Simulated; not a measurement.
# Zn6Ge3La2, PBE: a self-consistent calculation at fixed positions

Program: an electronic-structure code (development build), plane waves with its own PAW datasets. The cell matches entry 1533546 of the Crystallography Open Database, at 1.025 times its volume per atom.

## Input

Lengths are in Å, energies in eV and positions fractional. Keys for the starting density, mixing and convergence are left out.

```yaml
crystal:
  lattice:
    - [7.772418, 0.0, 0.0]
    - [-3.886209, 6.731115, 0.0]
    - [0.0, 0.0, 4.183845]
  atoms:
    - { symbol: Zn, position: [0.188, 0.0, 0.0] }
    - { symbol: Zn, position: [0.812, 0.812, 0.0] }
    - { symbol: Zn, position: [0.0, 0.188, 0.0] }
    - { symbol: Ge, position: [0.3775, 0.0, 0.5] }
    - { symbol: Ge, position: [0.6225, 0.6225, 0.5] }
    - { symbol: Ge, position: [0.0, 0.3775, 0.5] }
    - { symbol: La, position: [0.3333, 0.6667, 0.0] }
    - { symbol: La, position: [0.6667, 0.3333, 0.0] }
    - { symbol: Zn, position: [0.7089, 0.0, 0.5] }
    - { symbol: Zn, position: [0.2911, 0.2911, 0.5] }
    - { symbol: Zn, position: [0.0, 0.7089, 0.5] }
kpoints:
  mp_grid: { grid: [3, 3, 4], shift: [0.0, 0.0, 0.0] }
magnetization:
  spin_polarized: false
scf:
  occupations: { method: fermi_dirac }
  lower_state_search: "off"
hamiltonian:
  pseudopotentials: { kind: paw }
  xc: pbe
basis:
  ecutwfc: 420
```

## Result

- Free energy: -45304.2813 eV per cell, -4118.5710 eV per atom (its zero depends on the PAW datasets)
- Energy extrapolated to zero smearing: -45304.2494 eV per cell
- Valence electrons: 136
- k-points at the start of the run: 12
- Spin: not polarised

Electrons near each atom are the smooth valence density's integral over a sphere (radii in Å: Zn 1.40, Ge 1.40, La 1.40). The spheres may overlap, only waves up to 11 Å⁻¹ are summed, and the values aren't ionic charges.

| Atom | Electrons |
|---|---|
| Zn 1 | 11.40 |
| Zn 2 | 11.40 |
| Zn 3 | 11.40 |
| Ge 4 | 13.14 |
| Ge 5 | 13.14 |
| Ge 6 | 13.14 |
| La 7 | 8.19 |
| La 8 | 8.19 |
| Zn 9 | 11.19 |
| Zn 10 | 11.19 |
| Zn 11 | 11.19 |

Long-wave Fourier components of the smooth valence density, as its integral over the cell times exp(-iG·r), in electrons:

| h k l | d, Å | Re | Im |
|---|---|---|---|
| 0 1 0 | 6.731 | 10.5 | 0.00 |
| 1 0 0 | 6.731 | 10.5 | 0.00 |
| 1 -1 0 | 6.731 | 10.5 | 0.00 |
| 0 0 1 | 4.184 | -21.5 | 0.00 |
| 1 1 0 | 3.886 | -16.7 | -14.2 |
| 1 -2 0 | 3.886 | -16.7 | -14.2 |
| 2 -1 0 | 3.886 | -16.7 | 14.2 |
| 0 1 1 | 3.553 | 11.2 | 0.00 |
| 0 1 -1 | 3.553 | 11.2 | 0.00 |
| 1 0 1 | 3.553 | 11.2 | 0.00 |
| 1 0 -1 | 3.553 | 11.2 | 0.00 |
| 1 -1 1 | 3.553 | 11.2 | 0.00 |
| 1 -1 -1 | 3.553 | 11.2 | 0.00 |
| 0 2 0 | 3.366 | -4.17 | 0.00 |

This state isn't known to be the ground state.
